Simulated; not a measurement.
# PtS2Co2, a composed functional: a self-consistent calculation at fixed positions

Program: an electronic-structure code (development build), plane waves with its own PAW datasets. The cell is a known structure type with other elements put in, then strained and with its atoms displaced. It was generated, and needn't be a real material.

## Input

Lengths are in Å, energies in eV and positions fractional. Keys for the starting density, mixing and convergence are left out.

```yaml
crystal:
  lattice:
    - [0.01356, 3.558581, -0.101798]
    - [3.491059, 0.01356, 0.007473]
    - [1.739202, 1.964619, -6.071045]
  atoms:
    - { symbol: Pt, position: [0.023488, 0.038603, 0.960571] }
    - { symbol: S, position: [0.342951, 0.373375, 0.29367] }
    - { symbol: S, position: [0.622023, 0.617964, 0.6968] }
    - { symbol: Co, position: [0.736954, 0.289343, 0.517883] }
    - { symbol: Co, position: [0.259698, 0.763604, 0.490541] }
kpoints:
  mp_grid: { grid: [5, 5, 3], shift: [0.0, 0.0, 0.0] }
magnetization:
  spin_polarized: false
scf:
  occupations: { method: tetrahedron }
  lower_state_search: "off"
hamiltonian:
  pseudopotentials: { kind: paw }
  xc: { exchange: r2scan, correlation: pbe }
basis:
  ecutwfc: 500
```

## Result

- Free energy: -24606.0070 eV per cell, -4921.2014 eV per atom (its zero depends on the PAW datasets)
- Valence electrons: 64
- k-points at the start of the run: 38
- Spin: not polarised

Electrons near each atom are the smooth valence density's integral over a sphere (radii in Å: Pt 1.40, S 1.32, Co 1.39). The spheres may overlap, only waves up to 11 Å⁻¹ are summed, and the values aren't ionic charges.

| Atom | Electrons |
|---|---|
| Pt 1 | 16.64 |
| S 2 | 5.74 |
| S 3 | 6.26 |
| Co 4 | 17.91 |
| Co 5 | 17.66 |

Long-wave Fourier components of the smooth valence density, as its integral over the cell times exp(-iG·r), in electrons:

| h k l | d, Å | Re | Im |
|---|---|---|---|
| 0 0 1 | 6.016 | -18.7 | 4.59 |
| 1 0 1 | 3.464 | 8.38 | 0.75 |
| 0 1 0 | 3.357 | 5.06 | -2.66 |
| 1 0 0 | 3.356 | 6.09 | -2.22 |
| 0 1 1 | 3.349 | 13.7 | -0.93 |
| 0 0 2 | 3.008 | 30.3 | 3.66 |
| 1 0 2 | 2.740 | 15.9 | 4.02 |
| 0 1 -1 | 2.639 | 11.9 | -4.55 |
| 0 1 2 | 2.627 | 7.26 | 4.05 |
| 1 0 -1 | 2.586 | 15.9 | -3.26 |
| 1 1 1 | 2.500 | -9.97 | 3.45 |
| 1 -1 0 | 2.481 | -9.73 | -2.85 |
| 1 1 2 | 2.340 | 27.6 | -3.95 |
| 1 -1 1 | 2.330 | 28.5 | 5.99 |

This state isn't known to be the ground state.
